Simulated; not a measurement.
# Pd5Hf10, PBE: a self-consistent calculation at fixed positions

Program: an electronic-structure code (development build), plane waves with its own PAW datasets. The cell is a slab in vacuum. It was generated, and needn't be a real material.

## Input

Lengths are in Å, energies in eV and positions fractional. Keys for the starting density, mixing and convergence are left out.

```yaml
crystal:
  lattice:
    - [3.278434, 0.0, 0.0]
    - [-0.024545, -3.250869, 0.0]
    - [0.0, 0.0, 40.279587]
  atoms:
    - { symbol: Pd, position: [0.311784, 0.532605, 0.113932] }
    - { symbol: Pd, position: [0.697981, 0.036218, 0.253696] }
    - { symbol: Pd, position: [0.131497, 0.501315, 0.390079] }
    - { symbol: Pd, position: [0.560266, 0.127535, 0.531748] }
    - { symbol: Pd, position: [0.006182, 0.667486, 0.680526] }
    - { symbol: Hf, position: [0.490402, 0.603945, 0.026359] }
    - { symbol: Hf, position: [0.931186, 0.08624, 0.15527] }
    - { symbol: Hf, position: [0.152215, 0.448922, 0.298287] }
    - { symbol: Hf, position: [0.734416, 0.066252, 0.441968] }
    - { symbol: Hf, position: [0.140313, 0.559178, 0.571727] }
    - { symbol: Hf, position: [0.934271, 0.149278, 0.069972] }
    - { symbol: Hf, position: [0.199131, 0.592606, 0.204062] }
    - { symbol: Hf, position: [0.66298, 0.069298, 0.341502] }
    - { symbol: Hf, position: [0.107588, 0.610453, 0.488129] }
    - { symbol: Hf, position: [0.702061, 0.027032, 0.621968] }
kpoints:
  mp_grid: { grid: [6, 6, 1], shift: [0.0, 0.0, 0.0] }
magnetization:
  spin_polarized: false
scf:
  occupations: { method: fermi_dirac }
  lower_state_search: "off"
hamiltonian:
  pseudopotentials: { kind: paw }
  xc: pbe
basis:
  ecutwfc: 420
```

## Result

- Free energy: -192077.7459 eV per cell, -12805.1831 eV per atom (its zero depends on the PAW datasets)
- Energy extrapolated to zero smearing: -192077.5342 eV per cell
- Valence electrons: 350
- k-points at the start of the run: 20
- Spin: not polarised

Electrons near each atom are the smooth valence density's integral over a sphere (radii in Å: Pd 1.40, Hf 1.40). The spheres may overlap, only waves up to 11 Å⁻¹ are summed, and the values aren't ionic charges.

| Atom | Electrons |
|---|---|
| Pd 1 | 17.53 |
| Pd 2 | 17.29 |
| Pd 3 | 17.20 |
| Pd 4 | 17.49 |
| Pd 5 | 16.96 |
| Hf 6 | 24.03 |
| Hf 7 | 24.21 |
| Hf 8 | 24.17 |
| Hf 9 | 24.02 |
| Hf 10 | 24.11 |
| Hf 11 | 24.23 |
| Hf 12 | 24.04 |
| Hf 13 | 24.11 |
| Hf 14 | 24.14 |
| Hf 15 | 23.87 |

Long-wave Fourier components of the smooth valence density, as its integral over the cell times exp(-iG·r), in electrons:

| h k l | d, Å | Re | Im |
|---|---|---|---|
| 0 0 1 | 40.280 | -68.9 | -111 |
| 0 0 2 | 20.140 | 32.5 | -72.8 |
| 0 0 3 | 13.427 | 7.15 | -5.72 |
| 0 0 4 | 10.070 | -11.2 | -31.1 |
| 0 0 5 | 8.056 | -7.06 | -23.6 |
| 0 0 6 | 6.713 | 17.9 | -6.01 |
| 0 0 7 | 5.754 | -0.94 | -36.0 |
| 0 0 8 | 5.035 | -25.4 | -6.77 |
| 0 0 9 | 4.476 | 1.93 | -17.1 |
| 0 0 10 | 4.028 | -2.53 | -2.36 |
| 0 0 11 | 3.662 | -10.9 | -5.70 |
| 0 0 12 | 3.357 | -9.45 | -8.78 |
| 1 0 0 | 3.278 | 41.6 | 2.50 |
| 1 0 1 | 3.268 | -23.7 | -24.8 |

This state isn't known to be the ground state.
